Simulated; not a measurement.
# BiKS2, PBE: a self-consistent calculation at fixed positions

Program: an electronic-structure code (development build), plane waves with its own PAW datasets. The cell is disordered. It was generated, and needn't be a real material.

## Input

Lengths are in Å, energies in eV and positions fractional. Keys for the starting density, mixing and convergence are left out.

```yaml
crystal:
  lattice:
    - [4.491917, 0.293694, -0.393901]
    - [0.547362, 4.689729, 1.256698]
    - [-0.704429, -0.29548, 5.203454]
  atoms:
    - { symbol: Bi, position: [0.051406, 0.508862, 0.170562] }
    - { symbol: K, position: [0.527792, 0.162023, 0.784963] }
    - { symbol: S, position: [0.543637, 0.76428, 0.356906] }
    - { symbol: S, position: [0.067574, 0.754956, 0.65203] }
kpoints:
  mp_grid: { grid: [4, 4, 4], shift: [0.0, 0.0, 0.5] }
magnetization:
  spin_polarized: false
scf:
  occupations: { method: fermi_dirac }
  lower_state_search: "off"
hamiltonian:
  pseudopotentials: { kind: paw }
  xc: pbe
basis:
  ecutwfc: 420
```

## Result

- Free energy: -15739.3748 eV per cell, -3934.8437 eV per atom (its zero depends on the PAW datasets)
- Energy extrapolated to zero smearing: -15739.3528 eV per cell
- Valence electrons: 36
- k-points at the start of the run: 32
- Spin: not polarised

Electrons near each atom are the smooth valence density's integral over a sphere (radii in Å: Bi 1.40, K 1.40, S 1.32). The spheres may overlap, only waves up to 11 Å⁻¹ are summed, and the values aren't ionic charges.

| Atom | Electrons |
|---|---|
| Bi 1 | 12.71 |
| K 2 | 7.87 |
| S 3 | 5.14 |
| S 4 | 5.18 |

Long-wave Fourier components of the smooth valence density, as the integral over the cell of the density times exp(-iG·r), in electrons:

| h k l | d, Å | Re | Im |
|---|---|---|---|
| 0 0 1 | 4.992 | 1.61 | -3.09 |
| 0 1 0 | 4.703 | -7.00 | 3.55 |
| 1 0 0 | 4.315 | 3.41 | -2.86 |
| 0 1 1 | 3.894 | 1.13 | 6.38 |
| 1 0 -1 | 3.784 | 5.11 | 7.46 |
| 1 1 0 | 3.556 | -10.4 | 8.61 |
| 0 1 -1 | 3.090 | -7.93 | -13.5 |
| 1 1 -1 | 2.954 | 1.79 | -3.62 |
| 1 -1 -1 | 2.943 | -13.3 | -2.19 |
| 1 0 1 | 2.913 | 1.04 | -8.11 |
| 1 -1 0 | 2.902 | -11.1 | -1.48 |
| 1 1 1 | 2.842 | -9.30 | 8.26 |
| 0 0 2 | 2.496 | -8.30 | -3.59 |
| 1 0 -2 | 2.453 | 3.30 | 10.2 |

This state isn't known to be the ground state.
